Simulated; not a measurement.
# Yb4Mg4Pd4, r2SCAN: a self-consistent calculation at fixed positions

Program: an electronic-structure code (development build), plane waves with its own PAW datasets. The cell is a slab in vacuum. It was generated, and needn't be a real material.

## Input

Lengths are in Å, energies in eV and positions fractional. Keys for the starting density, mixing and convergence are left out.

```yaml
crystal:
  lattice:
    - [4.260775, 0.0, 0.0]
    - [0.024545, -7.335353, 0.0]
    - [0.0, 0.0, 21.35795]
  atoms:
    - { symbol: Yb, position: [0.262591, 0.034353, 0.03576] }
    - { symbol: Yb, position: [0.770313, 0.468021, 0.237581] }
    - { symbol: Yb, position: [0.260681, 0.548631, 0.093962] }
    - { symbol: Yb, position: [0.723624, 0.97992, 0.290201] }
    - { symbol: Mg, position: [0.226479, 0.130952, 0.19031] }
    - { symbol: Mg, position: [0.739664, 0.378873, 0.387699] }
    - { symbol: Mg, position: [0.247923, 0.652655, 0.344485] }
    - { symbol: Mg, position: [0.729557, 0.862832, 0.132885] }
    - { symbol: Pd, position: [0.253646, 0.290043, 0.319911] }
    - { symbol: Pd, position: [0.74651, 0.247529, 0.110244] }
    - { symbol: Pd, position: [0.209841, 0.789377, 0.211332] }
    - { symbol: Pd, position: [0.768779, 0.75906, 0.017839] }
kpoints:
  mp_grid: { grid: [4, 3, 1], shift: [0.0, 0.5, 0.0] }
magnetization:
  spin_polarized: false
scf:
  occupations: { method: fermi_dirac }
  lower_state_search: standard
hamiltonian:
  pseudopotentials: { kind: paw }
  xc: r2scan
basis:
  ecutwfc: 500
```

## Result

- Free energy: -90875.4247 eV per cell, -7572.9521 eV per atom (its zero depends on the PAW datasets)
- Energy extrapolated to zero smearing: -90875.1608 eV per cell
- Valence electrons: 208
- k-points at the start of the run: 7
- Spin: not polarised

Electrons near each atom are the smooth valence density's integral over a sphere (radii in Å: Yb 1.40, Mg 1.40, Pd 1.40). The spheres may overlap, only waves up to 11 Å⁻¹ are summed, and the values aren't ionic charges.

| Atom | Electrons |
|---|---|
| Yb 1 | 21.98 |
| Yb 2 | 21.97 |
| Yb 3 | 21.96 |
| Yb 4 | 21.97 |
| Mg 5 | 9.04 |
| Mg 6 | 8.87 |
| Mg 7 | 8.86 |
| Mg 8 | 9.09 |
| Pd 9 | 17.32 |
| Pd 10 | 17.26 |
| Pd 11 | 17.35 |
| Pd 12 | 17.25 |

Long-wave Fourier components of the smooth valence density, as the integral over the cell of the density times exp(-iG·r), in electrons:

| h k l | d, Å | Re | Im |
|---|---|---|---|
| 0 0 1 | 21.358 | 64.2 | -143 |
| 0 0 2 | 10.679 | -29.9 | -37.3 |
| 0 1 0 | 7.335 | 2.23 | 1.81 |
| 0 0 3 | 7.119 | 33.5 | -12.6 |
| 0 1 1 | 6.938 | 8.72 | 22.3 |
| 0 1 -1 | 6.938 | 20.2 | 12.0 |
| 0 1 2 | 6.046 | 19.7 | 6.31 |
| 0 1 -2 | 6.046 | -1.55 | 12.8 |
| 0 0 4 | 5.340 | 11.9 | -50.1 |
| 0 1 3 | 5.109 | 7.26 | 8.47 |
| 0 1 -3 | 5.109 | 22.1 | -8.78 |
| 0 1 4 | 4.317 | 15.4 | 12.2 |
| 0 1 -4 | 4.317 | 33.8 | 32.1 |
| 0 0 5 | 4.272 | -11.9 | -24.2 |

This state isn't known to be the ground state.
